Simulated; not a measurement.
# Nd2Ga4, PBE: a self-consistent calculation at fixed positions

Program: an electronic-structure code (development build), plane waves with its own PAW datasets. The cell is a known structure type with other elements put in, at an estimated volume. It was generated, and needn't be a real material.

## Input

Lengths are in Å, energies in eV and positions fractional. Keys for the starting density, mixing and convergence are left out.

```yaml
crystal:
  lattice:
    - [3.15324905, 3.15324905, 6.3064981]
    - [6.3064981, 3.15324905, 3.15324905]
    - [3.15324905, 6.3064981, 3.15324905]
  atoms:
    - { symbol: Nd, position: [0.0, 0.0, 0.0], spin: 3.0 }
    - { symbol: Nd, position: [0.5, 0.5, 0.5], spin: -3.0 }
    - { symbol: Ga, position: [0.125, 0.125, 0.125] }
    - { symbol: Ga, position: [0.625, 0.625, 0.625] }
    - { symbol: Ga, position: [0.375, 0.375, 0.375] }
    - { symbol: Ga, position: [0.875, 0.875, 0.875] }
kpoints:
  mp_grid: { grid: [5, 5, 5], shift: [0.0, 0.0, 0.0] }
magnetization:
  spin_polarized: true
scf:
  occupations: { method: fermi_dirac }
hamiltonian:
  pseudopotentials: { kind: paw }
  xc: pbe
basis:
  ecutwfc: 420
```

## Result

- Free energy: -29792.9238 eV per cell, -4965.4873 eV per atom (its zero depends on the PAW datasets)
- Energy extrapolated to zero smearing: -29792.7827 eV per cell
- Valence electrons: 80
- k-points at the start of the run: 63 (the crystal's symmetry wasn't imposed)
- Spin: collinear
- Total spin moment of the cell: about 0.0 μB

Electrons near each atom are the smooth valence density's integral over a sphere (radii in Å: Nd 1.40, Ga 1.40). The spheres may overlap, only waves up to 11 Å⁻¹ are summed, and the values aren't ionic charges. The spin moments are the program's own, from other spheres that don't overlap.

| Atom | Electrons | Spin moment, μB |
|---|---|---|
| Nd 1 | 11.96 | 3.11 |
| Nd 2 | 11.96 | -3.11 |
| Ga 3 | 12.27 | -0.03 |
| Ga 4 | 12.27 | 0.03 |
| Ga 5 | 12.27 | 0.03 |
| Ga 6 | 12.27 | -0.03 |

Long-wave Fourier components of the smooth valence density, as its integral over the cell times exp(-iG·r), in electrons:

| h k l | d, Å | Re | Im |
|---|---|---|---|
| 1 0 1 | 3.641 | 16.2 | 0.00 |
| 1 1 0 | 3.641 | 16.2 | 0.00 |
| 2 2 2 | 3.641 | 16.2 | 0.00 |
| 0 1 1 | 3.641 | 16.2 | 0.00 |
| 1 1 2 | 3.153 | -23.3 | 0.00 |
| 1 2 1 | 3.153 | -23.3 | 0.00 |
| 2 1 1 | 3.153 | -23.3 | 0.00 |
| 3 2 3 | 2.230 | 38.1 | 0.00 |
| 0 1 -1 | 2.230 | 38.1 | 0.00 |
| 1 0 -1 | 2.230 | 38.1 | 0.00 |
| 1 -1 0 | 2.230 | 38.1 | 0.00 |
| 2 3 3 | 2.230 | 38.1 | 0.00 |
| 3 3 2 | 2.230 | 38.1 | 0.00 |
| 3 2 1 | 1.901 | 5.41 | 0.00 |

This state isn't known to be the ground state. An open f shell has many self-consistent states, and a run often ends in a higher one.
